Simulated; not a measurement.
# Ba3F6, PBE: a self-consistent calculation at fixed positions

Program: an electronic-structure code (development build), plane waves with its own PAW datasets. The cell is a slab in vacuum. It was generated, and needn't be a real material.

## Input

Lengths are in Å, energies in eV and positions fractional. Keys for the starting density, mixing and convergence are left out.

```yaml
crystal:
  lattice:
    - [4.202711, 0.0, 0.0]
    - [2.177401, -3.497292, 0.0]
    - [0.0, 0.0, 25.81438206]
  atoms:
    - { symbol: Ba, position: [0.170229, 0.207277, 0.36298885] }
    - { symbol: Ba, position: [0.452389, 0.604091, 0.49887902] }
    - { symbol: Ba, position: [0.775474, 0.960192, 0.64374784] }
    - { symbol: F, position: [0.472438, 0.553622, 0.3933001] }
    - { symbol: F, position: [0.791257, 0.961078, 0.53110348] }
    - { symbol: F, position: [0.1097, 0.377944, 0.67408064] }
    - { symbol: F, position: [0.827882, 0.848214, 0.32591936] }
    - { symbol: F, position: [0.133589, 0.268943, 0.46075475] }
    - { symbol: F, position: [0.465461, 0.651223, 0.60475127] }
kpoints:
  mp_grid: { grid: [5, 5, 1], shift: [0.0, 0.0, 0.0] }
magnetization:
  spin_polarized: false
scf:
  occupations: { method: fermi_dirac }
hamiltonian:
  pseudopotentials: { kind: paw }
  xc: pbe
basis:
  ecutwfc: 420
```

## Result

- Free energy: -22715.3136 eV per cell, -2523.9237 eV per atom (its zero depends on the PAW datasets)
- Energy extrapolated to zero smearing: -22715.3136 eV per cell
- Valence electrons: 72
- k-points at the start of the run: 13
- Spin: not polarised

Electrons near each atom are the smooth valence density's integral over a sphere (radii in Å: Ba 1.40, F 0.96). The spheres may overlap, only waves up to 11 Å⁻¹ are summed, and the values aren't ionic charges.

| Atom | Electrons |
|---|---|
| Ba 1 | 7.48 |
| Ba 2 | 7.46 |
| Ba 3 | 7.51 |
| F 4 | 6.75 |
| F 5 | 6.74 |
| F 6 | 6.75 |
| F 7 | 6.71 |
| F 8 | 6.74 |
| F 9 | 6.72 |

Long-wave Fourier components of the smooth valence density, as its integral over the cell times exp(-iG·r), in electrons:

| h k l | d, Å | Re | Im |
|---|---|---|---|
| 0 0 1 | 25.814 | -53.4 | -0.29 |
| 0 0 2 | 12.907 | 13.6 | 0.99 |
| 0 0 3 | 8.605 | 14.9 | -1.81 |
| 0 0 4 | 6.454 | -14.4 | 1.93 |
| 0 0 5 | 5.163 | -4.65 | -1.00 |
| 0 0 6 | 4.302 | 18.8 | -0.40 |
| 0 0 7 | 3.688 | -16.3 | 1.19 |
| 1 1 0 | 3.637 | -2.51 | 2.26 |
| 1 1 1 | 3.601 | -2.49 | -0.47 |
| 1 1 -1 | 3.601 | -0.46 | 0.52 |
| 1 0 0 | 3.568 | -0.22 | -0.34 |
| 1 0 1 | 3.534 | 2.48 | 0.90 |
| 1 0 -1 | 3.534 | 3.41 | 1.00 |
| 1 1 2 | 3.501 | 11.8 | -4.74 |

This state isn't known to be the ground state.
